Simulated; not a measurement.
# Ru2Pb3, LDA with spin-orbit coupling: a self-consistent calculation at fixed positions

Program: an electronic-structure code (development build), plane waves with its own PAW datasets. The cell is a known structure type with other elements put in, then strained and with its atoms displaced. It was generated, and needn't be a real material.

## Input

Lengths are in Å, energies in eV and positions fractional. Keys for the starting density, mixing and convergence are left out.

```yaml
crystal:
  lattice:
    - [2.274436, 3.993857, -0.04447]
    - [-2.396571, 4.064371, -0.053035]
    - [0.010146, -0.066682, 5.635564]
  atoms:
    - { symbol: Ru, position: [0.313087, 0.339543, 0.141592] }
    - { symbol: Ru, position: [0.674801, 0.679513, 0.8855] }
    - { symbol: Pb, position: [0.314721, 0.352198, 0.660503] }
    - { symbol: Pb, position: [0.65815, 0.686477, 0.373338] }
    - { symbol: Pb, position: [0.008931, 0.009477, 0.01289] }
kpoints:
  mp_grid: { grid: [5, 5, 3], shift: [0.5, 0.0, 0.5] }
magnetization:
  noncollinear: true
  spin_orbit: true
scf:
  occupations: { method: gaussian, width: 0.0383 }
hamiltonian:
  pseudopotentials: { kind: paw_fr }
  xc: lda
basis:
  ecutwfc: 420
```

## Result

- Free energy: -46435.1421 eV per cell, -9287.0284 eV per atom (its zero depends on the PAW datasets)
- Energy extrapolated to zero smearing: -46435.1410 eV per cell
- Valence electrons: 74
- k-points at the start of the run: 38
- Spin: spinor wavefunctions, with every site's spin moment under 0.01 μB

Electrons near each atom are the smooth valence density's integral over a sphere (radii in Å: Ru 1.40, Pb 1.40). The spheres may overlap, only waves up to 11 Å⁻¹ are summed, and the values aren't ionic charges.

| Atom | Electrons |
|---|---|
| Ru 1 | 15.15 |
| Ru 2 | 15.15 |
| Pb 3 | 12.20 |
| Pb 4 | 12.19 |
| Pb 5 | 12.30 |

Long-wave Fourier components of the smooth valence density, as its integral over the cell times exp(-iG·r), in electrons:

| h k l | d, Å | Re | Im |
|---|---|---|---|
| 0 0 1 | 5.634 | 16.3 | -1.04 |
| 0 1 0 | 4.093 | -11.6 | 1.28 |
| 1 1 0 | 4.027 | -14.9 | -0.43 |
| 1 0 0 | 3.988 | -9.52 | -1.68 |
| 0 1 -1 | 3.335 | 8.47 | 0.43 |
| 1 1 -1 | 3.314 | 3.77 | -0.47 |
| 0 1 1 | 3.289 | 3.90 | -1.89 |
| 1 0 -1 | 3.269 | 9.33 | -0.09 |
| 1 0 1 | 3.241 | 4.37 | -0.53 |
| 1 1 1 | 3.240 | 6.03 | -1.18 |
| 0 0 2 | 2.817 | 3.10 | -0.34 |
| 1 2 0 | 2.358 | 31.0 | -3.89 |
| 0 1 -2 | 2.337 | 28.9 | 2.94 |
| 1 -1 0 | 2.335 | 30.6 | 3.69 |

This state isn't known to be the ground state.
